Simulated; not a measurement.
# Fe2Nb4S8, PBE: a self-consistent calculation at fixed positions

Program: an electronic-structure code (development build), plane waves with its own PAW datasets. The cell is a known structure type with other elements put in, at an estimated volume. It was generated, and needn't be a real material.

## Input

Lengths are in Å, energies in eV and positions fractional. Keys for the starting density, mixing and convergence are left out.

```yaml
crystal:
  lattice:
    - [0.0, 5.11066772, 5.11066772]
    - [5.11066772, 0.0, 5.11066772]
    - [5.11066772, 5.11066772, 0.0]
  atoms:
    - { symbol: Fe, position: [0.0, 0.0, 0.0], spin: 4.0 }
    - { symbol: Fe, position: [0.25, 0.25, 0.25], spin: 4.0 }
    - { symbol: Nb, position: [0.625, 0.625, 0.625], spin: 1.0 }
    - { symbol: Nb, position: [0.125, 0.625, 0.625], spin: 1.0 }
    - { symbol: Nb, position: [0.625, 0.625, 0.125], spin: 1.0 }
    - { symbol: Nb, position: [0.625, 0.125, 0.625], spin: 1.0 }
    - { symbol: S, position: [0.386, 0.386, 0.386], spin: 0.0 }
    - { symbol: S, position: [0.408, 0.864, 0.864], spin: 0.0 }
    - { symbol: S, position: [0.386, 0.386, 0.842], spin: 0.0 }
    - { symbol: S, position: [0.864, 0.408, 0.864], spin: 0.0 }
    - { symbol: S, position: [0.842, 0.386, 0.386], spin: 0.0 }
    - { symbol: S, position: [0.864, 0.864, 0.864], spin: 0.0 }
    - { symbol: S, position: [0.386, 0.842, 0.386], spin: 0.0 }
    - { symbol: S, position: [0.864, 0.864, 0.408], spin: 0.0 }
kpoints:
  mp_grid: { grid: [3, 3, 3], shift: [0.0, 0.0, 0.0] }
magnetization:
  spin_polarized: true
scf:
  occupations: { method: tetrahedron }
hamiltonian:
  pseudopotentials: { kind: paw }
  xc: pbe
basis:
  ecutwfc: 420
```

## Result

- Free energy: -34395.7107 eV per cell, -2456.8365 eV per atom (its zero depends on the PAW datasets)
- Valence electrons: 132
- k-points at the start of the run: 4
- Spin: collinear
- Total spin moment of the cell: about 5.0 μB

Electrons near each atom are the smooth valence density's integral over a sphere (radii in Å: Fe 1.40, Nb 1.40, S 1.32). The spheres may overlap, only waves up to 11 Å⁻¹ are summed, and the values aren't ionic charges. The spin moments are the program's own, from other spheres that don't overlap.

| Atom | Electrons | Spin moment, μB |
|---|---|---|
| Fe 1 | 15.30 | 2.85 |
| Fe 2 | 15.30 | 2.85 |
| Nb 3 | 11.53 | -0.21 |
| Nb 4 | 11.53 | -0.21 |
| Nb 5 | 11.53 | -0.21 |
| Nb 6 | 11.53 | -0.21 |
| S 7 | 5.60 | 0.01 |
| S 8 | 5.60 | 0.01 |
| S 9 | 5.60 | 0.01 |
| S 10 | 5.60 | 0.01 |
| S 11 | 5.60 | 0.01 |
| S 12 | 5.60 | 0.01 |
| S 13 | 5.60 | 0.01 |
| S 14 | 5.60 | 0.01 |

Long-wave Fourier components of the smooth valence density, as its integral over the cell times exp(-iG·r), in electrons:

| h k l | d, Å | Re | Im |
|---|---|---|---|
| 0 1 0 | 5.901 | -3.53 | 3.53 |
| 1 0 0 | 5.901 | -3.53 | 3.53 |
| 1 1 1 | 5.901 | -3.53 | -3.53 |
| 0 0 1 | 5.901 | -3.53 | 3.53 |
| 1 2 1 | 3.614 | 25.3 | 0.00 |
| 1 -1 0 | 3.614 | 25.3 | 0.00 |
| 2 1 1 | 3.614 | 25.3 | 0.00 |
| 0 1 -1 | 3.614 | 25.3 | 0.00 |
| 1 0 -1 | 3.614 | 25.3 | 0.00 |
| 1 1 2 | 3.614 | 25.3 | 0.00 |
| 0 2 1 | 3.082 | 20.8 | 20.8 |
| 2 0 1 | 3.082 | 20.8 | 20.8 |
| 1 2 0 | 3.082 | 20.8 | 20.8 |
| 1 2 2 | 3.082 | 20.8 | -20.8 |

This state isn't known to be the ground state.
